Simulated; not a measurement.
# YBaFe2O5, a composed functional: a self-consistent calculation at fixed positions

Program: an electronic-structure code (development build), plane waves with its own PAW datasets. The cell is strained, with displaced atoms. It was generated, and needn't be a real material.

## Input

Lengths are in Å, energies in eV and positions fractional. Keys for the starting density, mixing and convergence are left out.

```yaml
crystal:
  lattice:
    - [3.942851, 0.000945, 0.004993]
    - [0.000941, 3.910891, 0.006884]
    - [0.00961, 0.0133, 7.569656]
  atoms:
    - { symbol: "Y", position: [0.010746, 0.994032, 0.497906] }
    - { symbol: Ba, position: [0.976643, 0.999194, 0.003258] }
    - { symbol: Fe, position: [0.481672, 0.457758, 0.285956] }
    - { symbol: Fe, position: [0.505075, 0.466958, 0.729428] }
    - { symbol: O, position: [0.485142, 0.505296, 0.017874] }
    - { symbol: O, position: [0.561831, 0.02422, 0.321219] }
    - { symbol: O, position: [0.57921, 0.035815, 0.663243] }
    - { symbol: O, position: [0.970881, 0.494106, 0.315189] }
    - { symbol: O, position: [0.989747, 0.530605, 0.684055] }
kpoints:
  mp_grid: { grid: [3, 3, 2], shift: [0, 0, 0] }
magnetization:
  spin_polarized: false
scf:
  occupations: { method: fermi_dirac, width: 0.0466 }
hamiltonian:
  pseudopotentials: { kind: paw }
  xc: { exchange: pbe, correlation: pbe, exx: { coeff: 0.219 } }
basis:
  ecutwfc: 420
```

## Result

The hybrid ran on the mesh above. Its free energy and density were then corrected to a 5×5×3 mesh, by adding the change that a PBE run showed between the two meshes.

- Free energy: -21601.4225 eV per cell, -2400.1581 eV per atom (its zero depends on the PAW datasets)
- Valence electrons: 83
- k-points at the start of the run: 10
- Spin: not polarised

Electrons near each atom are the smooth valence density's integral over a sphere (radii in Å: Y 1.40, Ba 1.40, Fe 1.40, O 0.95). The spheres may overlap, only waves up to 11 Å⁻¹ are summed, and the values aren't ionic charges.

| Atom | Electrons |
|---|---|
| Y 1 | 9.04 |
| Ba 2 | 7.37 |
| Fe 3 | 16.37 |
| Fe 4 | 16.07 |
| O 5 | 5.63 |
| O 6 | 5.78 |
| O 7 | 5.77 |
| O 8 | 5.73 |
| O 9 | 5.71 |

Long-wave Fourier components of the smooth valence density, as the integral over the cell of the density times exp(-iG·r), in electrons:

| h k l | d, Å | Re | Im |
|---|---|---|---|
| 0 0 1 | 7.570 | -10.9 | -0.96 |
| 1 0 0 | 3.943 | -17.8 | 4.46 |
| 0 1 0 | 3.911 | -18.4 | -6.70 |
| 0 0 2 | 3.785 | -19.6 | 0.52 |
| 1 0 1 | 3.501 | -3.76 | -1.06 |
| 1 0 -1 | 3.493 | -0.56 | -2.18 |
| 0 1 1 | 3.479 | -4.58 | 1.35 |
| 0 1 -1 | 3.470 | -1.86 | 1.73 |
| 1 1 0 | 2.777 | 17.2 | 11.2 |
| 1 -1 0 | 2.776 | 16.4 | -3.32 |
| 1 0 2 | 2.734 | 22.6 | -2.96 |
| 1 0 -2 | 2.727 | 21.0 | -1.42 |
| 0 1 2 | 2.724 | 25.1 | 4.16 |
| 0 1 -2 | 2.715 | 22.9 | 6.74 |

This state isn't known to be the ground state. Spin polarisation was switched off, and a magnetic state may lie much lower.
